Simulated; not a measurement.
# Au4Nd4Mg2, PBE: a self-consistent calculation at fixed positions

Program: an electronic-structure code (development build), plane waves with its own PAW datasets. The cell is a known structure type with other elements put in, then strained and with its atoms displaced. It was generated, and needn't be a real material.

## Input

Lengths are in Å, energies in eV and positions fractional. Keys for the starting density, mixing and convergence are left out.

```yaml
crystal:
  lattice:
    - [8.270703, 0.081272, -0.173519]
    - [0.081272, 8.18656, -0.015792]
    - [-0.08562, -0.007793, 4.070236]
  atoms:
    - { symbol: Au, position: [0.368628, 0.911769, 0.960019] }
    - { symbol: Au, position: [0.120667, 0.385826, 0.968085] }
    - { symbol: Au, position: [0.610787, 0.117045, 0.023356] }
    - { symbol: Au, position: [0.86874, 0.626187, 0.005844] }
    - { symbol: Nd, position: [0.200022, 0.672283, 0.552308] }
    - { symbol: Nd, position: [0.315307, 0.162078, 0.513095] }
    - { symbol: Nd, position: [0.823562, 0.344372, 0.525826] }
    - { symbol: Nd, position: [0.699848, 0.83731, 0.485397] }
    - { symbol: Mg, position: [0.003556, 0.991637, 0.038233] }
    - { symbol: Mg, position: [0.509752, 0.506361, 0.988552] }
kpoints:
  mp_grid: { grid: [2, 3, 5], shift: [0.0, 0.0, 0.0] }
magnetization:
  spin_polarized: false
scf:
  occupations: { method: fermi_dirac }
  lower_state_search: "off"
hamiltonian:
  pseudopotentials: { kind: paw }
  xc: pbe
basis:
  ecutwfc: 420
```

## Result

- Free energy: -85768.0641 eV per cell, -8576.8064 eV per atom (its zero depends on the PAW datasets)
- Energy extrapolated to zero smearing: -85766.7444 eV per cell
- Valence electrons: 152
- k-points at the start of the run: 16
- Spin: not polarised

Electrons near each atom are the smooth valence density's integral over a sphere (radii in Å: Au 1.40, Nd 1.40, Mg 1.40). The spheres may overlap, only waves up to 11 Å⁻¹ are summed, and the values aren't ionic charges.

| Atom | Electrons |
|---|---|
| Au 1 | 17.96 |
| Au 2 | 17.86 |
| Au 3 | 17.88 |
| Au 4 | 17.88 |
| Nd 5 | 11.48 |
| Nd 6 | 11.53 |
| Nd 7 | 11.47 |
| Nd 8 | 11.49 |
| Mg 9 | 8.79 |
| Mg 10 | 8.78 |

Long-wave Fourier components of the smooth valence density, as its integral over the cell times exp(-iG·r), in electrons:

| h k l | d, Å | Re | Im |
|---|---|---|---|
| 1 0 0 | 8.264 | -0.13 | -0.74 |
| 0 1 0 | 8.185 | 2.65 | -0.03 |
| 1 1 0 | 5.873 | -29.6 | -1.02 |
| 1 -1 0 | 5.759 | -23.9 | -6.20 |
| 2 0 0 | 4.132 | -9.05 | 1.99 |
| 0 2 0 | 4.093 | 9.22 | -0.54 |
| 0 0 1 | 4.067 | 37.9 | 6.80 |
| 2 1 0 | 3.718 | -15.5 | -3.28 |
| 1 0 -1 | 3.712 | -9.47 | 0.08 |
| 1 2 0 | 3.696 | 6.27 | 2.78 |
| 2 -1 0 | 3.660 | 16.6 | 7.55 |
| 0 1 -1 | 3.647 | 1.94 | 4.04 |
| 1 -2 0 | 3.639 | -14.6 | -9.36 |
| 0 1 1 | 3.638 | 0.07 | -5.31 |

This state isn't known to be the ground state.
